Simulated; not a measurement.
# O4Pt3, r2SCAN0: a self-consistent calculation at fixed positions

Program: an electronic-structure code (development build), plane waves with its own PAW datasets. The cell is strained, with displaced atoms. It was generated, and needn't be a real material.

## Input

Lengths are in Å, energies in eV and positions fractional. Keys for the starting density, mixing and convergence are left out.

```yaml
crystal:
  lattice:
    - [-3.082651, 3.104129, 3.124028]
    - [3.17336, -3.088489, 3.199097]
    - [3.05495, 3.060788, -3.108388]
  atoms:
    - { symbol: O, position: [0.477739, 0.484522, 0.506709] }
    - { symbol: O, position: [0.988068, 0.988155, 0.495218] }
    - { symbol: O, position: [0.513008, 0.008461, 0.038646] }
    - { symbol: O, position: [0.990129, 0.487858, 0.99103] }
    - { symbol: Pt, position: [0.007886, 0.496214, 0.483266] }
    - { symbol: Pt, position: [0.483465, 0.984539, 0.468389] }
    - { symbol: Pt, position: [0.500838, 0.491568, 0.979988] }
kpoints:
  mp_grid: { grid: [2, 2, 3], shift: [0, 0, 0] }
magnetization:
  spin_polarized: false
scf:
  occupations: { method: fermi_dirac }
hamiltonian:
  pseudopotentials: { kind: paw }
  xc: r2scan0
basis:
  ecutwfc: 500
```

## Result

The hybrid ran on the mesh above. Its free energy and density were then corrected to a 4×4×4 mesh, by adding the change that an r2SCAN run showed between the two meshes.

- Free energy: -39846.6045 eV per cell, -5692.3721 eV per atom (its zero depends on the PAW datasets)
- Valence electrons: 78
- k-points at the start of the run: 8
- Spin: not polarised

Electrons near each atom are the smooth valence density's integral over a sphere (radii in Å: O 0.95, Pt 1.40). The spheres may overlap, only waves up to 11 Å⁻¹ are summed, and the values aren't ionic charges.

| Atom | Electrons |
|---|---|
| O 1 | 5.27 |
| O 2 | 5.25 |
| O 3 | 5.27 |
| O 4 | 5.26 |
| Pt 5 | 16.26 |
| Pt 6 | 16.26 |
| Pt 7 | 16.26 |

Long-wave Fourier components of the smooth valence density, as the integral over the cell of the density times exp(-iG·r), in electrons:

| h k l | d, Å | Re | Im |
|---|---|---|---|
| 0 1 0 | 4.501 | -13.9 | -0.51 |
| 1 0 0 | 4.425 | -13.6 | -1.64 |
| 0 1 -1 | 4.402 | -13.8 | 2.67 |
| 1 -1 0 | 4.401 | -13.7 | 0.57 |
| 1 0 -1 | 4.373 | -13.5 | 2.52 |
| 0 0 1 | 4.361 | -13.6 | -3.34 |
| 1 1 -1 | 3.160 | 15.9 | -5.00 |
| 1 -1 -1 | 3.113 | 15.0 | -7.05 |
| 1 -1 1 | 3.082 | 15.2 | 4.24 |
| 1 1 0 | 2.589 | -9.14 | 0.31 |
| 0 2 -1 | 2.588 | -9.15 | -0.06 |
| 1 -2 0 | 2.574 | -9.08 | 0.44 |
| 0 1 1 | 2.563 | -8.78 | -4.99 |
| 2 0 -1 | 2.547 | -8.84 | -0.55 |

This state isn't known to be the ground state.
